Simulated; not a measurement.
# Rh6MgP4, PBE: a self-consistent calculation at fixed positions

Program: an electronic-structure code (development build), plane waves with its own PAW datasets. The cell is a crystal's, with a point defect. It was generated, and needn't be a real material.

## Input

Lengths are in Å, energies in eV and positions fractional. Keys for the starting density, mixing and convergence are left out.

```yaml
crystal:
  lattice:
    - [3.589982, 6.1803, 0.011043]
    - [-3.563288, 6.164888, 0.026705]
    - [-0.007841, 0.010911, 3.603596]
  atoms:
    - { symbol: Rh, position: [0.17705, 0.608212, 0.488182] }
    - { symbol: Rh, position: [0.627167, 0.180448, 0.483424] }
    - { symbol: Rh, position: [0.187309, 0.199484, 0.52908] }
    - { symbol: Rh, position: [0.550724, 0.921212, 0.000707] }
    - { symbol: Rh, position: [0.946361, 0.541093, 0.008771] }
    - { symbol: Rh, position: [0.529358, 0.528354, 0.017877] }
    - { symbol: Mg, position: [0.349358, 0.341376, 0.014996] }
    - { symbol: P, position: [0.991777, 0.00819, 0.007286] }
    - { symbol: P, position: [0.823436, 0.379089, 0.506124] }
    - { symbol: P, position: [0.354917, 0.822931, 0.522622] }
    - { symbol: P, position: [0.781058, 0.825147, 0.486919] }
kpoints:
  mp_grid: { grid: [3, 3, 5], shift: [0.5, 0.0, 0.0] }
magnetization:
  spin_polarized: false
scf:
  occupations: { method: fermi_dirac }
  lower_state_search: "off"
hamiltonian:
  pseudopotentials: { kind: paw }
  xc: pbe
basis:
  ecutwfc: 420
```

## Result

- Free energy: -43366.1717 eV per cell, -3942.3792 eV per atom (its zero depends on the PAW datasets)
- Energy extrapolated to zero smearing: -43366.0674 eV per cell
- Valence electrons: 132
- k-points at the start of the run: 23
- Spin: not polarised

Electrons near each atom are the smooth valence density's integral over a sphere (radii in Å: Rh 1.40, Mg 1.40, P 1.39). The spheres may overlap, only waves up to 11 Å⁻¹ are summed, and the values aren't ionic charges.

| Atom | Electrons |
|---|---|
| Rh 1 | 16.43 |
| Rh 2 | 16.52 |
| Rh 3 | 16.46 |
| Rh 4 | 16.55 |
| Rh 5 | 16.48 |
| Rh 6 | 16.37 |
| Mg 7 | 10.19 |
| P 8 | 4.00 |
| P 9 | 4.84 |
| P 10 | 4.73 |
| P 11 | 5.24 |

Long-wave Fourier components of the smooth valence density, as its integral over the cell times exp(-iG·r), in electrons:

| h k l | d, Å | Re | Im |
|---|---|---|---|
| 1 0 0 | 6.201 | -14.3 | -7.09 |
| 0 1 0 | 6.178 | -17.2 | -8.35 |
| 1 1 0 | 6.173 | -18.2 | 13.4 |
| 0 0 1 | 3.603 | 3.25 | -2.69 |
| 1 -1 0 | 3.577 | -8.86 | 4.19 |
| 2 1 0 | 3.574 | -11.6 | -0.15 |
| 1 2 0 | 3.560 | -7.74 | -5.32 |
| 0 1 1 | 3.122 | -12.6 | 18.0 |
| 1 1 1 | 3.120 | -6.68 | -13.8 |
| 1 0 -1 | 3.117 | -16.9 | 11.2 |
| 1 0 1 | 3.115 | -12.6 | 15.4 |
| 1 1 -1 | 3.104 | -14.1 | -9.35 |
| 0 1 -1 | 3.103 | -14.8 | 12.2 |
| 2 0 0 | 3.100 | 9.09 | -20.2 |

This state isn't known to be the ground state.
